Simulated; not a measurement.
# Ga2Rh4Y2, HSE06: a self-consistent calculation at fixed positions

Program: an electronic-structure code (development build), plane waves with its own PAW datasets. The cell is a known structure type with other elements put in, then strained and with its atoms displaced. It was generated, and needn't be a real material.

## Input

Lengths are in Å, energies in eV and positions fractional. Keys for the starting density, mixing and convergence are left out.

```yaml
crystal:
  lattice:
    - [5.06411, 0.021174, -0.016208]
    - [0.017049, 4.076919, -0.007117]
    - [-0.022144, -0.012076, 6.902656]
  atoms:
    - { symbol: Ga, position: [0.241848, 0.999141, 0.880037] }
    - { symbol: Ga, position: [0.723058, 0.993583, 0.134683] }
    - { symbol: Rh, position: [0.982118, 0.539309, 0.024223] }
    - { symbol: Rh, position: [0.493559, 0.496998, 0.991831] }
    - { symbol: Rh, position: [0.243364, 0.502881, 0.702819] }
    - { symbol: Rh, position: [0.754165, 0.504879, 0.306903] }
    - { symbol: "Y", position: [0.25863, 0.984613, 0.326979] }
    - { symbol: "Y", position: [0.755757, 0.975886, 0.675296] }
kpoints:
  mp_grid: { grid: [2, 3, 2], shift: [0, 0, 0] }
magnetization:
  spin_polarized: false
scf:
  occupations: { method: fermi_dirac }
hamiltonian:
  pseudopotentials: { kind: paw }
  xc: hse06
basis:
  ecutwfc: 420
```

## Result

The hybrid ran on the mesh above. Its free energy and density were then corrected to a 4×5×3 mesh, by adding the change that a PBE run showed between the two meshes.

- Free energy: -40891.8508 eV per cell, -5111.4813 eV per atom (its zero depends on the PAW datasets)
- Valence electrons: 116
- k-points at the start of the run: 8
- Spin: not polarised

Electrons near each atom are the smooth valence density's integral over a sphere (radii in Å: Ga 1.40, Rh 1.40, Y 1.40). The spheres may overlap, only waves up to 11 Å⁻¹ are summed, and the values aren't ionic charges.

| Atom | Electrons |
|---|---|
| Ga 1 | 12.66 |
| Ga 2 | 12.76 |
| Rh 3 | 16.84 |
| Rh 4 | 16.83 |
| Rh 5 | 16.54 |
| Rh 6 | 16.65 |
| Y 7 | 8.78 |
| Y 8 | 8.74 |

Long-wave Fourier components of the smooth valence density, as its integral over the cell times exp(-iG·r), in electrons:

| h k l | d, Å | Re | Im |
|---|---|---|---|
| 0 0 1 | 6.902 | 29.0 | -1.96 |
| 1 0 0 | 5.064 | -0.56 | 0.88 |
| 1 0 -1 | 4.096 | -28.9 | -0.38 |
| 0 1 0 | 4.077 | -17.6 | 5.88 |
| 1 0 1 | 4.071 | 26.5 | -0.69 |
| 0 1 -1 | 3.516 | -8.24 | 1.86 |
| 0 1 1 | 3.505 | -7.09 | 2.41 |
| 0 0 2 | 3.451 | -3.26 | -1.05 |
| 1 1 0 | 3.189 | -2.65 | 2.04 |
| 1 -1 0 | 3.163 | -0.45 | -3.89 |
| 1 1 -1 | 2.902 | 15.4 | -1.46 |
| 1 1 1 | 2.887 | -15.8 | 5.44 |
| 1 -1 -1 | 2.877 | 16.5 | -7.36 |
| 1 -1 1 | 2.874 | -15.6 | 0.60 |

This state isn't known to be the ground state.
